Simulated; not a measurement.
# Nd2B4Ag2, PBE: a self-consistent calculation at fixed positions

Program: an electronic-structure code (development build), plane waves with its own PAW datasets. The cell is a known structure type with other elements put in, at an estimated volume. It was generated, and needn't be a real material.

## Input

Lengths are in Å, energies in eV and positions fractional. Keys for the starting density, mixing and convergence are left out.

```yaml
crystal:
  lattice:
    - [6.717264, 0.0, 0.0]
    - [-1.679316, 2.908665, 0.0]
    - [0.0, -1.939106, 6.942298]
  atoms:
    - { symbol: Nd, position: [0.25, 0.0, 0.5], spin: 3.0 }
    - { symbol: Nd, position: [0.75, 0.0, 0.5], spin: -3.0 }
    - { symbol: B, position: [0.05595, 0.2238, 0.3357] }
    - { symbol: B, position: [0.55595, 0.2238, 0.3357] }
    - { symbol: B, position: [0.44405, 0.7762, 0.6643] }
    - { symbol: B, position: [0.94405, 0.7762, 0.6643] }
    - { symbol: Ag, position: [0.0, 0.0, 0.0] }
    - { symbol: Ag, position: [0.5, 0.0, 0.0] }
kpoints:
  mp_grid: { grid: [3, 6, 3], shift: [0.5, 0.5, 0.0] }
magnetization:
  spin_polarized: true
scf:
  occupations: { method: fermi_dirac }
hamiltonian:
  pseudopotentials: { kind: paw }
  xc: pbe
basis:
  ecutwfc: 420
```

## Result

- Free energy: -30453.7588 eV per cell, -3806.7198 eV per atom (its zero depends on the PAW datasets)
- Energy extrapolated to zero smearing: -30453.5688 eV per cell
- Valence electrons: 78
- k-points at the start of the run: 27
- Spin: collinear
- Total spin moment of the cell: about 0.0 μB

Electrons near each atom are the smooth valence density's integral over a sphere (radii in Å: Nd 1.40, B 1.15, Ag 1.40). The spheres may overlap, only waves up to 11 Å⁻¹ are summed, and the values aren't ionic charges. The spin moments are the program's own, from other spheres that don't overlap.

| Atom | Electrons | Spin moment, μB |
|---|---|---|
| Nd 1 | 12.41 | 2.63 |
| Nd 2 | 12.41 | -2.63 |
| B 3 | 2.84 | 0.03 |
| B 4 | 2.84 | -0.03 |
| B 5 | 2.84 | 0.03 |
| B 6 | 2.84 | -0.03 |
| Ag 7 | 17.91 | 0.00 |
| Ag 8 | 17.91 | 0.00 |

Long-wave Fourier components of the smooth valence density, as its integral over the cell times exp(-iG·r), in electrons:

| h k l | d, Å | Re | Im |
|---|---|---|---|
| 0 0 1 | 6.942 | 5.63 | 0.00 |
| 0 0 2 | 3.471 | 40.2 | 0.00 |
| 0 1 -1 | 2.881 | 16.1 | 0.00 |
| 2 -1 0 | 2.881 | 16.1 | 0.00 |
| 2 0 0 | 2.881 | 16.1 | 0.00 |
| 0 1 0 | 2.801 | 36.5 | 0.00 |
| 2 -1 1 | 2.801 | 36.5 | 0.00 |
| 2 0 -1 | 2.801 | 36.5 | 0.00 |
| 0 1 -2 | 2.539 | 28.4 | 0.00 |
| 2 -1 -1 | 2.539 | 28.4 | 0.00 |
| 2 0 1 | 2.539 | 28.4 | 0.00 |
| 0 1 1 | 2.385 | 8.34 | 0.00 |
| 2 -1 2 | 2.385 | 8.35 | 0.00 |
| 2 0 -2 | 2.385 | 8.35 | 0.00 |

This state isn't known to be the ground state. An open f shell has many self-consistent states, and a run often ends in a higher one.
